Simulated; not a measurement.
# VN3K, HSE06: a self-consistent calculation at fixed positions

Program: an electronic-structure code (development build), plane waves with its own PAW datasets. The cell is a known structure type with other elements put in, then strained and with its atoms displaced. It was generated, and needn't be a real material.

## Input

Lengths are in Å, energies in eV and positions fractional. Keys for the starting density, mixing and convergence are left out.

```yaml
crystal:
  lattice:
    - [4.001925, 0.001369, 0.000529]
    - [0.001369, 4.001566, 1.8e-05]
    - [0.000537, 1.8e-05, 4.069111]
  atoms:
    - { symbol: V, position: [0.504083, 0.488187, 0.50538], spin: 2.0 }
    - { symbol: "N", position: [0.495545, 0.489642, 0.04295] }
    - { symbol: K, position: [0.992489, 0.012471, 0.009074] }
    - { symbol: "N", position: [0.504292, 0.985079, 0.549316] }
    - { symbol: "N", position: [0.002407, 0.517922, 0.554598] }
kpoints:
  mp_grid: { grid: [5, 5, 5], shift: [0, 0, 0] }
magnetization:
  spin_polarized: true
scf:
  occupations: { method: methfessel_paxton, width: 0.1659 }
hamiltonian:
  pseudopotentials: { kind: paw }
  xc: hse06
basis:
  ecutwfc: 420
```

## Result

- Free energy: -5599.3124 eV per cell, -1119.8625 eV per atom (its zero depends on the PAW datasets)
- Energy extrapolated to zero smearing: -5599.3124 eV per cell
- Valence electrons: 37
- k-points at the start of the run: 63
- Spin: collinear
- Total spin moment of the cell: about -3.0 μB

Electrons near each atom are the smooth valence density's integral over a sphere (radii in Å: V 1.40, N 1.02, K 1.40). The spheres may overlap, only waves up to 11 Å⁻¹ are summed, and the values aren't ionic charges. The spin moments are the program's own, from other spheres that don't overlap.

| Atom | Electrons | Spin moment, μB |
|---|---|---|
| V 1 | 13.09 | 1.00 |
| N 2 | 4.63 | -1.03 |
| K 3 | 7.94 | -0.04 |
| N 4 | 4.60 | -1.19 |
| N 5 | 4.59 | -1.21 |

Long-wave Fourier components of the smooth valence density, as its integral over the cell times exp(-iG·r), in electrons:

| h k l | d, Å | Re | Im |
|---|---|---|---|
| 0 0 1 | 4.069 | -7.29 | 1.43 |
| 1 0 0 | 4.002 | -7.58 | 0.49 |
| 0 1 0 | 4.002 | -7.55 | -0.66 |
| 1 0 1 | 2.854 | 9.68 | 0.34 |
| 0 1 1 | 2.853 | 9.33 | -0.37 |
| 0 1 -1 | 2.853 | 9.86 | -0.86 |
| 1 0 -1 | 2.853 | 9.72 | -0.54 |
| 1 1 0 | 2.831 | 9.54 | 0.71 |
| 1 -1 0 | 2.829 | 9.49 | -0.23 |
| 1 1 1 | 2.324 | 4.39 | -2.64 |
| 1 1 -1 | 2.324 | 4.41 | 1.96 |
| 1 -1 1 | 2.323 | 4.41 | -1.34 |
| 1 -1 -1 | 2.322 | 4.39 | 3.27 |
| 0 0 2 | 2.035 | 13.8 | -4.38 |

This state isn't known to be the ground state. A hybrid can settle in a wrong state on a partly filled d or f shell, so these values are doubtful.
